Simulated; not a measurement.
# Be2Te4Ga2, a composed functional: a self-consistent calculation at fixed positions

Program: an electronic-structure code (development build), plane waves with its own PAW datasets. The cell is a known structure type with other elements put in, at an estimated volume. It was generated, and needn't be a real material.

## Input

Lengths are in Å, energies in eV and positions fractional. Keys for the starting density, mixing and convergence are left out.

```yaml
crystal:
  lattice:
    - [0.0, 6.11925, 0.0]
    - [6.11925, 0.0, 0.0]
    - [3.059625, 3.059625, -5.809784]
  atoms:
    - { symbol: Be, position: [0.0, 0.0, 0.0] }
    - { symbol: Be, position: [0.75, 0.25, 0.5] }
    - { symbol: Te, position: [0.375, 0.385, 0.75] }
    - { symbol: Te, position: [0.615, 0.125, 0.25] }
    - { symbol: Te, position: [0.875, 0.865, 0.75] }
    - { symbol: Te, position: [0.135, 0.625, 0.25] }
    - { symbol: Ga, position: [0.5, 0.5, 0.0] }
    - { symbol: Ga, position: [0.25, 0.75, 0.5] }
kpoints:
  mp_grid: { grid: [4, 4, 3], shift: [0.5, 0.5, 0.0] }
magnetization:
  spin_polarized: false
scf:
  occupations: { method: gaussian, width: 0.0505 }
  lower_state_search: "off"
hamiltonian:
  pseudopotentials: { kind: paw }
  xc: { exchange: { pbe: 0.37, rpw86: 0.63 }, correlation: vwn5 }
basis:
  ecutwfc: 420
```

## Result

- Free energy: -36157.5677 eV per cell, -4519.6960 eV per atom (its zero depends on the PAW datasets)
- Energy extrapolated to zero smearing: -36157.5624 eV per cell
- Valence electrons: 94
- k-points at the start of the run: 16
- Spin: not polarised

Electrons near each atom are the smooth valence density's integral over a sphere (radii in Å: Be 1.31, Te 1.40, Ga 1.40). The spheres may overlap, only waves up to 11 Å⁻¹ are summed, and the values aren't ionic charges.

| Atom | Electrons |
|---|---|
| Be 1 | 1.48 |
| Be 2 | 1.48 |
| Te 3 | 14.28 |
| Te 4 | 14.28 |
| Te 5 | 14.28 |
| Te 6 | 14.28 |
| Ga 7 | 12.26 |
| Ga 8 | 12.26 |

Long-wave Fourier components of the smooth valence density, as its integral over the cell times exp(-iG·r), in electrons:

| h k l | d, Å | Re | Im |
|---|---|---|---|
| 0 1 0 | 5.414 | -11.2 | 11.2 |
| 0 1 1 | 5.414 | -11.2 | -11.2 |
| 1 0 0 | 5.414 | -11.2 | -11.2 |
| 1 0 1 | 5.414 | -11.2 | 11.2 |
| 1 1 0 | 3.470 | 21.0 | 42.3 |
| 1 1 2 | 3.470 | 21.0 | -42.3 |
| 1 -1 1 | 3.470 | 21.0 | 42.3 |
| 1 -1 -1 | 3.470 | 21.0 | -42.3 |
| 0 1 2 | 3.273 | -8.01 | 8.01 |
| 0 1 -1 | 3.273 | -8.01 | -8.01 |
| 1 0 2 | 3.273 | -8.01 | -8.01 |
| 1 0 -1 | 3.273 | -8.01 | 8.01 |
| 0 2 1 | 3.060 | -18.7 | -0.01 |
| 2 0 1 | 3.060 | -18.7 | -0.01 |

This state isn't known to be the ground state.
